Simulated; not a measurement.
# Al2HgS4, r2SCAN: a self-consistent calculation at fixed positions

Program: an electronic-structure code (development build), plane waves with its own PAW datasets. The cell is a known structure type with other elements put in, at an estimated volume. It was generated, and needn't be a real material.

## Input

Lengths are in Å, energies in eV and positions fractional. Keys for the starting density, mixing and convergence are left out.

```yaml
crystal:
  lattice:
    - [0.0, 5.43934, 0.0]
    - [5.43934, 0.0, 0.0]
    - [2.71967, 2.71967, -5.539557]
  atoms:
    - { symbol: Al, position: [0.5, 0.5, 0.0] }
    - { symbol: Hg, position: [0.0, 0.0, 0.0] }
    - { symbol: Al, position: [0.75, 0.25, 0.5] }
    - { symbol: S, position: [0.375, 0.375, 0.75] }
    - { symbol: S, position: [0.625, 0.125, 0.25] }
    - { symbol: S, position: [0.875, 0.875, 0.75] }
    - { symbol: S, position: [0.125, 0.625, 0.25] }
kpoints:
  mp_grid: { grid: [4, 4, 3], shift: [0.5, 0.5, 0.0] }
magnetization:
  spin_polarized: false
scf:
  occupations: { method: gaussian, width: 0.0768 }
  lower_state_search: "off"
hamiltonian:
  pseudopotentials: { kind: paw }
  xc: r2scan
basis:
  ecutwfc: 500
```

## Result

- Free energy: -18537.6540 eV per cell, -2648.2363 eV per atom (its zero depends on the PAW datasets)
- Energy extrapolated to zero smearing: -18537.6540 eV per cell
- Valence electrons: 50
- k-points at the start of the run: 24
- Spin: not polarised

Electrons near each atom are the smooth valence density's integral over a sphere (radii in Å: Al 1.40, Hg 1.40, S 1.32). The spheres may overlap, only waves up to 11 Å⁻¹ are summed, and the values aren't ionic charges.

| Atom | Electrons |
|---|---|
| Al 1 | 2.09 |
| Hg 2 | 18.92 |
| Al 3 | 2.09 |
| S 4 | 5.46 |
| S 5 | 5.46 |
| S 6 | 5.46 |
| S 7 | 5.46 |

Long-wave Fourier components of the smooth valence density, as its integral over the cell times exp(-iG·r), in electrons:

| h k l | d, Å | Re | Im |
|---|---|---|---|
| 0 0 1 | 5.540 | 17.0 | 0.00 |
| 0 1 0 | 4.883 | 14.9 | -1.37 |
| 0 1 1 | 4.883 | 14.9 | 1.37 |
| 1 0 0 | 4.883 | 14.9 | 1.37 |
| 1 0 1 | 4.883 | 14.9 | -1.37 |
| 1 1 1 | 3.846 | 14.6 | 0.00 |
| 1 -1 0 | 3.846 | 14.6 | 0.00 |
| 1 1 0 | 3.159 | 14.0 | 11.6 |
| 1 -1 1 | 3.159 | 14.0 | 11.6 |
| 1 -1 -1 | 3.159 | 14.0 | -11.6 |
| 1 1 2 | 3.159 | 14.0 | -11.6 |
| 0 1 2 | 3.055 | 12.3 | -0.26 |
| 0 1 -1 | 3.055 | 12.3 | 0.26 |
| 1 0 2 | 3.055 | 12.3 | 0.26 |

This state isn't known to be the ground state.
